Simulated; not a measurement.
# I2O2Cl2, r2SCAN: a self-consistent calculation at fixed positions

Program: an electronic-structure code (development build), plane waves with its own PAW datasets. The cell is a known structure type with other elements put in, at an estimated volume. It was generated, and needn't be a real material.

## Input

Lengths are in Å, energies in eV and positions fractional. Keys for the starting density, mixing and convergence are left out.

```yaml
crystal:
  lattice:
    - [3.957869, 0.0, 0.0]
    - [0.0, 3.529727, 0.0]
    - [0.0, 0.0, 8.454337]
  atoms:
    - { symbol: I, position: [0.0, 0.5, 0.113] }
    - { symbol: I, position: [0.5, 0.0, 0.887] }
    - { symbol: O, position: [0.0, 0.0, 0.98] }
    - { symbol: O, position: [0.5, 0.5, 0.02] }
    - { symbol: Cl, position: [0.0, 0.0, 0.336] }
    - { symbol: Cl, position: [0.5, 0.5, 0.664] }
kpoints:
  mp_grid: { grid: [5, 5, 2], shift: [0.0, 0.0, 0.5] }
magnetization:
  spin_polarized: false
scf:
  occupations: { method: gaussian, width: 0.0784 }
  lower_state_search: "off"
hamiltonian:
  pseudopotentials: { kind: paw }
  xc: r2scan
basis:
  ecutwfc: 500
```

## Result

- Free energy: -18348.1708 eV per cell, -3058.0285 eV per atom (its zero depends on the PAW datasets)
- Energy extrapolated to zero smearing: -18348.1679 eV per cell
- Valence electrons: 60
- k-points at the start of the run: 9
- Spin: not polarised

Electrons near each atom are the smooth valence density's integral over a sphere (radii in Å: I 1.40, O 0.95, Cl 1.28). The spheres may overlap, only waves up to 11 Å⁻¹ are summed, and the values aren't ionic charges.

| Atom | Electrons |
|---|---|
| I 1 | 15.34 |
| I 2 | 15.34 |
| O 3 | 5.82 |
| O 4 | 5.82 |
| Cl 5 | 6.23 |
| Cl 6 | 6.23 |

Long-wave Fourier components of the smooth valence density, as its integral over the cell times exp(-iG·r), in electrons:

| h k l | d, Å | Re | Im |
|---|---|---|---|
| 0 0 1 | 8.454 | 28.3 | 0.00 |
| 0 0 2 | 4.227 | 9.01 | 0.00 |
| 1 0 1 | 3.584 | 0.00 | -21.0 |
| 1 0 -1 | 3.584 | 0.00 | 21.0 |
| 0 1 1 | 3.257 | 0.00 | 8.33 |
| 0 1 -1 | 3.257 | 0.00 | -8.33 |
| 1 0 2 | 2.889 | 0.00 | -11.2 |
| 1 0 -2 | 2.889 | 0.00 | 11.2 |
| 0 0 3 | 2.818 | 4.28 | 0.00 |
| 0 1 2 | 2.709 | 0.00 | 25.4 |
| 0 1 -2 | 2.709 | 0.00 | -25.4 |
| 1 1 0 | 2.634 | -4.15 | 0.00 |
| 1 -1 0 | 2.634 | -4.15 | 0.00 |
| 1 1 1 | 2.515 | -7.81 | 0.00 |

This state isn't known to be the ground state.
